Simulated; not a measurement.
# Sn5Cu3Ni2, PBE: a self-consistent calculation at fixed positions

Program: an electronic-structure code (development build), plane waves with its own PAW datasets. The cell is a crystal's, with a point defect. It was generated, and needn't be a real material.

## Input

Lengths are in Å, energies in eV and positions fractional. Keys for the starting density, mixing and convergence are left out.

```yaml
crystal:
  lattice:
    - [0.008134, 4.279314, 0.061126]
    - [4.204736, 0.008134, 0.14394]
    - [1.699191, 1.970783, -12.098767]
  atoms:
    - { symbol: Sn, position: [0.154129, 0.127718, 0.692458] }
    - { symbol: Cu, position: [0.530561, 0.552514, 0.928425] }
    - { symbol: Ni, position: [0.691489, 0.708716, 0.635901] }
    - { symbol: Ni, position: [0.987084, 0.002795, 0.999113] }
    - { symbol: Sn, position: [0.300611, 0.764104, 0.419567] }
    - { symbol: Sn, position: [0.787202, 0.296735, 0.420086] }
    - { symbol: Sn, position: [0.357287, 0.84482, 0.205995] }
    - { symbol: Sn, position: [0.894515, 0.370117, 0.197293] }
    - { symbol: Cu, position: [0.089099, 0.565188, 0.804335] }
    - { symbol: Cu, position: [0.598073, 0.076509, 0.808119] }
kpoints:
  mp_grid: { grid: [4, 4, 2], shift: [0.0, 0.5, 0.0] }
magnetization:
  spin_polarized: false
scf:
  occupations: { method: fermi_dirac }
  lower_state_search: "off"
hamiltonian:
  pseudopotentials: { kind: paw }
  xc: pbe
basis:
  ecutwfc: 420
```

## Result

- Free energy: -61670.7229 eV per cell, -6167.0723 eV per atom (its zero depends on the PAW datasets)
- Energy extrapolated to zero smearing: -61670.6168 eV per cell
- Valence electrons: 163
- k-points at the start of the run: 16
- Spin: not polarised

Electrons near each atom are the smooth valence density's integral over a sphere (radii in Å: Sn 1.40, Cu 1.40, Ni 1.38). The spheres may overlap, only waves up to 11 Å⁻¹ are summed, and the values aren't ionic charges.

| Atom | Electrons |
|---|---|
| Sn 1 | 12.36 |
| Cu 2 | 18.25 |
| Ni 3 | 17.12 |
| Ni 4 | 16.99 |
| Sn 5 | 12.32 |
| Sn 6 | 12.28 |
| Sn 7 | 12.32 |
| Sn 8 | 12.29 |
| Cu 9 | 18.51 |
| Cu 10 | 18.47 |

Long-wave Fourier components of the smooth valence density, as its integral over the cell times exp(-iG·r), in electrons:

| h k l | d, Å | Re | Im |
|---|---|---|---|
| 0 0 1 | 12.177 | 15.5 | 30.5 |
| 0 0 2 | 6.088 | -17.2 | 19.1 |
| 1 0 0 | 4.234 | 0.90 | 9.63 |
| 1 0 1 | 4.193 | -2.70 | -8.44 |
| 0 1 0 | 4.184 | -0.75 | 12.9 |
| 0 1 1 | 4.091 | -1.69 | -5.15 |
| 0 0 3 | 4.059 | -4.82 | -3.95 |
| 0 1 -1 | 3.836 | 7.19 | -1.97 |
| 1 0 -1 | 3.829 | 10.4 | 3.83 |
| 1 0 2 | 3.741 | 4.67 | -3.97 |
| 0 1 2 | 3.630 | 7.60 | -6.80 |
| 0 1 -2 | 3.291 | -4.38 | 16.9 |
| 1 0 -2 | 3.260 | -4.89 | 19.7 |
| 1 0 3 | 3.170 | -2.43 | -13.3 |

This state isn't known to be the ground state.
